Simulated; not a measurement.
# SrO6GeTe, PBE: a self-consistent calculation at fixed positions

Program: an electronic-structure code (development build), plane waves with its own PAW datasets. The cell matches entry 1522217 of the Crystallography Open Database, at 1.015 times its volume per atom.

## Input

Lengths are in Å, energies in eV and positions fractional. Keys for the starting density, mixing and convergence are left out.

```yaml
crystal:
  lattice:
    - [2.545092, 4.408228, 0.0]
    - [-2.545092, 4.408228, 0.0]
    - [0.0, 0.0, 5.430101]
  atoms:
    - { symbol: Sr, position: [0.0, 0.0, 0.0] }
    - { symbol: O, position: [0.38, 0.625, 0.3111] }
    - { symbol: O, position: [0.995, 0.38, 0.3111] }
    - { symbol: O, position: [0.625, 0.995, 0.3111] }
    - { symbol: O, position: [0.995, 0.625, 0.6889] }
    - { symbol: O, position: [0.625, 0.38, 0.6889] }
    - { symbol: O, position: [0.38, 0.995, 0.6889] }
    - { symbol: Ge, position: [0.6667, 0.6666, 0.5] }
    - { symbol: Te, position: [0.3333, 0.3334, 0.5] }
kpoints:
  mp_grid: { grid: [4, 4, 4], shift: [0.0, 0.0, 0.0] }
magnetization:
  spin_polarized: false
scf:
  occupations: { method: fermi_dirac }
  lower_state_search: "off"
hamiltonian:
  pseudopotentials: { kind: paw }
  xc: pbe
basis:
  ecutwfc: 420
```

## Result

- Free energy: -18224.6172 eV per cell, -2024.9575 eV per atom (its zero depends on the PAW datasets)
- Energy extrapolated to zero smearing: -18224.6172 eV per cell
- Valence electrons: 76
- k-points at the start of the run: 24
- Spin: not polarised

Electrons near each atom are the smooth valence density's integral over a sphere (radii in Å: Sr 1.40, O 0.95, Ge 1.40, Te 1.40). The spheres may overlap, only waves up to 11 Å⁻¹ are summed, and the values aren't ionic charges.

| Atom | Electrons |
|---|---|
| Sr 1 | 7.98 |
| O 2 | 5.81 |
| O 3 | 5.81 |
| O 4 | 5.81 |
| O 5 | 5.81 |
| O 6 | 5.81 |
| O 7 | 5.81 |
| Ge 8 | 14.69 |
| Te 9 | 15.49 |

Long-wave Fourier components of the smooth valence density, as its integral over the cell times exp(-iG·r), in electrons:

| h k l | d, Å | Re | Im |
|---|---|---|---|
| 0 0 1 | 5.430 | -29.9 | 0.00 |
| 0 1 0 | 4.408 | -9.50 | 0.13 |
| 1 1 0 | 4.408 | -9.48 | -0.13 |
| 1 0 0 | 4.408 | -9.48 | 0.13 |
| 0 1 1 | 3.422 | 17.0 | -0.23 |
| 0 1 -1 | 3.422 | 17.0 | -0.23 |
| 1 0 1 | 3.422 | 17.0 | -0.23 |
| 1 0 -1 | 3.422 | 17.0 | -0.23 |
| 1 1 1 | 3.422 | 17.0 | 0.23 |
| 1 1 -1 | 3.422 | 17.0 | 0.23 |
| 0 0 2 | 2.715 | 3.37 | 0.00 |
| 1 2 0 | 2.545 | 9.04 | 0.00 |
| 1 -1 0 | 2.545 | 9.04 | 0.00 |
| 2 1 0 | 2.545 | 9.04 | 0.00 |

This state isn't known to be the ground state.
